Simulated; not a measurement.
# Cs2, a composed functional: a self-consistent calculation at fixed positions

Program: an electronic-structure code (development build), plane waves with its own PAW datasets. The system is an isolated atom, molecule or cluster in a periodic box.

## Input

Lengths are in Å, energies in eV and positions fractional. Keys for the starting density, mixing and convergence are left out.

```yaml
crystal:
  lattice:
    - [15.236083, 0.0, 0.0]
    - [0.0, 15.236083, 0.0]
    - [0.0, 0.0, 15.236083]
  atoms:
    - { symbol: Cs, position: [0.5, 0.5, 0.355448229], spin: 2.0 }
    - { symbol: Cs, position: [0.5, 0.5, 0.644551771], spin: 2.0 }
kpoints:
  mp_grid: { grid: [1, 1, 1], shift: [0.0, 0.0, 0.0] }
magnetization:
  spin_polarized: true
scf:
  occupations: { method: fermi_dirac }
hamiltonian:
  pseudopotentials: { kind: paw }
  xc: { exchange: r2scan, correlation: pbe }
basis:
  ecutwfc: 500
```

## Result

- Free energy: -11369.6137 eV per cell, -5684.8068 eV per atom (its zero depends on the PAW datasets)
- Energy extrapolated to zero smearing: -11369.6100 eV per cell
- Valence electrons: 18
- k-points at the start of the run: 1 (the crystal's symmetry wasn't imposed)
- Spin: collinear, with every site's spin moment under 0.01 μB

Electrons near each atom are the smooth valence density's integral over a sphere (radii in Å: Cs 1.40). The spheres may overlap, only waves up to 11 Å⁻¹ are summed, and the values aren't ionic charges.

| Atom | Electrons |
|---|---|
| Cs 1 | 6.67 |
| Cs 2 | 6.67 |

Long-wave Fourier components of the smooth valence density, as its integral over the cell times exp(-iG·r), in electrons:

| h k l | d, Å | Re | Im |
|---|---|---|---|
| 0 0 1 | 15.236 | -10.8 | 0.00 |
| 0 1 0 | 15.236 | -16.9 | 0.00 |
| 1 0 0 | 15.236 | -16.9 | 0.00 |
| 0 1 1 | 10.774 | 10.1 | 0.00 |
| 0 1 -1 | 10.774 | 10.1 | 0.00 |
| 1 0 1 | 10.774 | 10.1 | 0.00 |
| 1 0 -1 | 10.774 | 10.1 | 0.00 |
| 1 1 0 | 10.774 | 15.9 | 0.00 |
| 1 -1 0 | 10.774 | 16.0 | 0.00 |
| 1 1 1 | 8.797 | -9.42 | 0.00 |
| 1 1 -1 | 8.797 | -9.42 | 0.00 |
| 1 -1 1 | 8.797 | -9.53 | 0.00 |
| 1 -1 -1 | 8.797 | -9.53 | 0.00 |
| 0 0 2 | 7.618 | -2.87 | 0.00 |

This state isn't known to be the ground state.
